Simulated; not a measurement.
# GdZn3, r2SCAN: a self-consistent calculation at fixed positions

Program: an electronic-structure code (development build), plane waves with its own PAW datasets. The cell is a known structure type with other elements put in, at an estimated volume. It was generated, and needn't be a real material.

## Input

Lengths are in Å, energies in eV and positions fractional. Keys for the starting density, mixing and convergence are left out.

```yaml
crystal:
  lattice:
    - [3.965085, 0.0, 0.0]
    - [0.0, 3.965085, 0.0]
    - [0.0, 0.0, 3.965085]
  atoms:
    - { symbol: Gd, position: [0.0, 0.0, 0.0] }
    - { symbol: Zn, position: [0.0, 0.5, 0.5] }
    - { symbol: Zn, position: [0.5, 0.0, 0.5] }
    - { symbol: Zn, position: [0.5, 0.5, 0.0] }
kpoints:
  mp_grid: { grid: [5, 5, 5], shift: [0.5, 0.5, 0.5] }
magnetization:
  spin_polarized: false
scf:
  occupations: { method: gaussian, width: 0.0324 }
  lower_state_search: standard
hamiltonian:
  pseudopotentials: { kind: paw }
  xc: r2scan
basis:
  ecutwfc: 500
```

## Result

- Free energy: -19314.6781 eV per cell, -4828.6695 eV per atom (its zero depends on the PAW datasets)
- Energy extrapolated to zero smearing: -19314.6761 eV per cell
- Valence electrons: 54
- k-points at the start of the run: 63 (the crystal's symmetry wasn't imposed)
- Spin: not polarised

Electrons near each atom are the smooth valence density's integral over a sphere (radii in Å: Gd 1.40, Zn 1.40). The spheres may overlap, only waves up to 11 Å⁻¹ are summed, and the values aren't ionic charges.

| Atom | Electrons |
|---|---|
| Gd 1 | 16.17 |
| Zn 2 | 11.46 |
| Zn 3 | 11.46 |
| Zn 4 | 11.46 |

Long-wave Fourier components of the smooth valence density, as its integral over the cell times exp(-iG·r), in electrons:

| h k l | d, Å | Re | Im |
|---|---|---|---|
| 0 0 1 | 3.965 | 3.25 | 0.00 |
| 0 1 0 | 3.965 | 3.25 | 0.00 |
| 1 0 0 | 3.965 | 3.25 | 0.00 |
| 0 1 1 | 2.804 | 1.76 | 0.00 |
| 0 1 -1 | 2.804 | 1.74 | 0.00 |
| 1 0 1 | 2.804 | 1.76 | 0.00 |
| 1 0 -1 | 2.804 | 1.74 | 0.00 |
| 1 1 0 | 2.804 | 1.76 | 0.00 |
| 1 -1 0 | 2.804 | 1.74 | 0.00 |
| 1 1 1 | 2.289 | 29.1 | 0.00 |
| 1 1 -1 | 2.289 | 29.1 | 0.00 |
| 1 -1 1 | 2.289 | 29.1 | 0.00 |
| 1 -1 -1 | 2.289 | 29.1 | 0.00 |
| 0 0 2 | 1.982 | 25.5 | 0.00 |

This state isn't known to be the ground state.
